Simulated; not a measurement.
# Re2Sb2, a composed functional: a self-consistent calculation at fixed positions

Program: an electronic-structure code (development build), plane waves with its own PAW datasets. The cell is a known structure type with other elements put in, at an estimated volume. It was generated, and needn't be a real material.

## Input

Lengths are in Å, energies in eV and positions fractional. Keys for the starting density, mixing and convergence are left out.

```yaml
crystal:
  lattice:
    - [2.110149, 3.654883, 0.0]
    - [-2.110149, 3.654883, 0.0]
    - [0.0, 0.0, 5.588711]
  atoms:
    - { symbol: Re, position: [0.0, 0.0, 0.0] }
    - { symbol: Re, position: [0.0, 0.0, 0.5] }
    - { symbol: Sb, position: [0.33333, 0.33334, 0.25] }
    - { symbol: Sb, position: [0.66666, 0.66667, 0.75] }
kpoints:
  mp_grid: { grid: [5, 5, 3], shift: [0.0, 0.0, 0.5] }
magnetization:
  spin_polarized: false
scf:
  occupations: { method: cold, width: 0.0102 }
  lower_state_search: "off"
hamiltonian:
  pseudopotentials: { kind: paw }
  xc:
    exchange: { pbe: { weight: 1.0, kappa: 0.785, mu: 0.2705 } }
    correlation: pbe
basis:
  ecutwfc: 420
```

## Result

- Free energy: -34933.8229 eV per cell, -8733.4557 eV per atom (its zero depends on the PAW datasets)
- Energy extrapolated to zero smearing: -34933.8228 eV per cell
- Valence electrons: 60
- k-points at the start of the run: 10
- Spin: not polarised

Electrons near each atom are the smooth valence density's integral over a sphere (radii in Å: Re 1.40, Sb 1.40). The spheres may overlap, only waves up to 11 Å⁻¹ are summed, and the values aren't ionic charges.

| Atom | Electrons |
|---|---|
| Re 1 | 13.61 |
| Re 2 | 13.61 |
| Sb 3 | 13.25 |
| Sb 4 | 13.25 |

Long-wave Fourier components of the smooth valence density, as its integral over the cell times exp(-iG·r), in electrons:

| h k l | d, Å | Re | Im |
|---|---|---|---|
| 0 1 0 | 3.655 | 9.49 | 0.00 |
| 1 1 0 | 3.655 | 9.49 | 0.00 |
| 1 0 0 | 3.655 | 9.49 | 0.00 |
| 0 1 1 | 3.059 | -15.5 | 0.00 |
| 0 1 -1 | 3.059 | 15.5 | 0.00 |
| 1 0 1 | 3.059 | -15.5 | 0.00 |
| 1 0 -1 | 3.059 | 15.5 | 0.00 |
| 1 1 1 | 3.059 | 15.5 | 0.00 |
| 1 1 -1 | 3.059 | -15.5 | 0.00 |
| 0 0 2 | 2.794 | -1.47 | 0.00 |
| 0 1 2 | 2.220 | 17.5 | 0.00 |
| 0 1 -2 | 2.220 | 17.5 | 0.00 |
| 1 0 2 | 2.220 | 17.5 | 0.00 |
| 1 0 -2 | 2.220 | 17.5 | 0.00 |

This state isn't known to be the ground state.
